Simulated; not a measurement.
# NGeCa3, a composed functional: a self-consistent calculation at fixed positions

Program: an electronic-structure code (development build), plane waves with its own PAW datasets. The cell matches entry 1527231 of the Crystallography Open Database, at 0.986 times its volume per atom.

## Input

Lengths are in Å, energies in eV and positions fractional. Keys for the starting density, mixing and convergence are left out.

```yaml
crystal:
  lattice:
    - [4.734578, 0.0, 0.0]
    - [0.0, 4.734578, 0.0]
    - [0.0, 0.0, 4.734578]
  atoms:
    - { symbol: "N", position: [0.5, 0.5, 0.5] }
    - { symbol: Ge, position: [0.0, 0.0, 0.0] }
    - { symbol: Ca, position: [0.0, 0.5, 0.5] }
    - { symbol: Ca, position: [0.5, 0.0, 0.5] }
    - { symbol: Ca, position: [0.5, 0.5, 0.0] }
kpoints:
  mp_grid: { grid: [2, 2, 2], shift: [0, 0, 0] }
magnetization:
  spin_polarized: false
scf:
  occupations: { method: cold, width: 0.0386 }
hamiltonian:
  pseudopotentials: { kind: paw }
  xc: { exchange: pbesol, correlation: pbesol, exx: { coeff: 0.099 } }
basis:
  ecutwfc: 420
```

## Result

The hybrid ran on the mesh above. Its free energy and density were then corrected to a 4×4×4 mesh, by adding the change that a PBEsol run showed between the two meshes.

- Free energy: -10031.6730 eV per cell, -2006.3346 eV per atom (its zero depends on the PAW datasets)
- Valence electrons: 49
- k-points at the start of the run: 4
- Spin: not polarised

Electrons near each atom are the smooth valence density's integral over a sphere (radii in Å: N 1.02, Ge 1.40, Ca 1.40). The spheres may overlap, only waves up to 11 Å⁻¹ are summed, and the values aren't ionic charges.

| Atom | Electrons |
|---|---|
| N 1 | 4.79 |
| Ge 2 | 12.77 |
| Ca 3 | 8.61 |
| Ca 4 | 8.61 |
| Ca 5 | 8.61 |

Long-wave Fourier components of the smooth valence density, as its integral over the cell times exp(-iG·r), in electrons:

| h k l | d, Å | Re | Im |
|---|---|---|---|
| 0 0 1 | 4.735 | -0.19 | 0.00 |
| 0 1 0 | 4.735 | -0.19 | 0.00 |
| 1 0 0 | 4.735 | -0.19 | 0.00 |
| 0 1 1 | 3.348 | 8.09 | 0.00 |
| 0 1 -1 | 3.348 | 8.09 | 0.00 |
| 1 0 1 | 3.348 | 8.09 | 0.00 |
| 1 0 -1 | 3.348 | 8.09 | 0.00 |
| 1 1 0 | 3.348 | 8.09 | 0.00 |
| 1 -1 0 | 3.348 | 8.09 | 0.00 |
| 1 1 1 | 2.733 | 21.4 | 0.00 |
| 1 1 -1 | 2.733 | 21.4 | 0.00 |
| 1 -1 1 | 2.733 | 21.4 | 0.00 |
| 1 -1 -1 | 2.733 | 21.4 | 0.00 |
| 0 0 2 | 2.367 | 24.3 | 0.00 |

This state isn't known to be the ground state.
